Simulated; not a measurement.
# C4Hf4, r2SCAN: a self-consistent calculation at fixed positions

Program: an electronic-structure code (development build), plane waves with its own PAW datasets. The cell is a slab in vacuum. It was generated, and needn't be a real material.

## Input

Lengths are in Å, energies in eV and positions fractional. Keys for the starting density, mixing and convergence are left out.

```yaml
crystal:
  lattice:
    - [3.39613, 0.0, 0.0]
    - [-1.783509, -2.827789, 0.0]
    - [0.0, 0.0, 22.710822]
  atoms:
    - { symbol: C, position: [0.769438, 0.23562, 0.09024] }
    - { symbol: C, position: [0.450863, 0.53188, 0.21622] }
    - { symbol: C, position: [0.203374, 0.95388, 0.315979] }
    - { symbol: C, position: [0.72338, 0.141548, 0.435747] }
    - { symbol: Hf, position: [0.527526, 0.700607, 0.023869] }
    - { symbol: Hf, position: [0.988185, 0.846191, 0.130903] }
    - { symbol: Hf, position: [0.767172, 0.202583, 0.268656] }
    - { symbol: Hf, position: [0.602674, 0.55673, 0.386192] }
kpoints:
  mp_grid: { grid: [6, 6, 1], shift: [0.0, 0.0, 0.0] }
magnetization:
  spin_polarized: false
scf:
  occupations: { method: gaussian, width: 0.117 }
  lower_state_search: "off"
hamiltonian:
  pseudopotentials: { kind: paw }
  xc: r2scan
basis:
  ecutwfc: 500
```

## Result

- Free energy: -63936.0368 eV per cell, -7992.0046 eV per atom (its zero depends on the PAW datasets)
- Energy extrapolated to zero smearing: -63936.0154 eV per cell
- Valence electrons: 120
- k-points at the start of the run: 20
- Spin: not polarised

Electrons near each atom are the smooth valence density's integral over a sphere (radii in Å: C 1.06, Hf 1.40). The spheres may overlap, only waves up to 11 Å⁻¹ are summed, and the values aren't ionic charges.

| Atom | Electrons |
|---|---|
| C 1 | 4.18 |
| C 2 | 3.72 |
| C 3 | 4.00 |
| C 4 | 3.64 |
| Hf 5 | 24.00 |
| Hf 6 | 24.47 |
| Hf 7 | 24.56 |
| Hf 8 | 24.43 |

Long-wave Fourier components of the smooth valence density, as its integral over the cell times exp(-iG·r), in electrons:

| h k l | d, Å | Re | Im |
|---|---|---|---|
| 0 0 1 | 22.711 | 19.4 | -76.4 |
| 0 0 2 | 11.355 | -0.62 | -1.27 |
| 0 0 3 | 7.570 | 23.7 | -26.1 |
| 0 0 4 | 5.678 | -5.66 | -13.6 |
| 0 0 5 | 4.542 | 9.28 | -9.76 |
| 0 0 6 | 3.785 | -10.2 | 0.07 |
| 0 0 7 | 3.244 | 31.6 | 22.1 |
| 1 -1 0 | 2.950 | 17.2 | 3.84 |
| 1 -1 1 | 2.926 | 0.47 | 5.15 |
| 1 -1 -1 | 2.926 | 9.15 | 13.5 |
| 1 0 0 | 2.873 | -13.0 | 32.8 |
| 1 -1 2 | 2.855 | 16.4 | 8.72 |
| 1 -1 -2 | 2.855 | 23.4 | 9.98 |
| 1 0 1 | 2.850 | 29.2 | -6.47 |

This state isn't known to be the ground state.
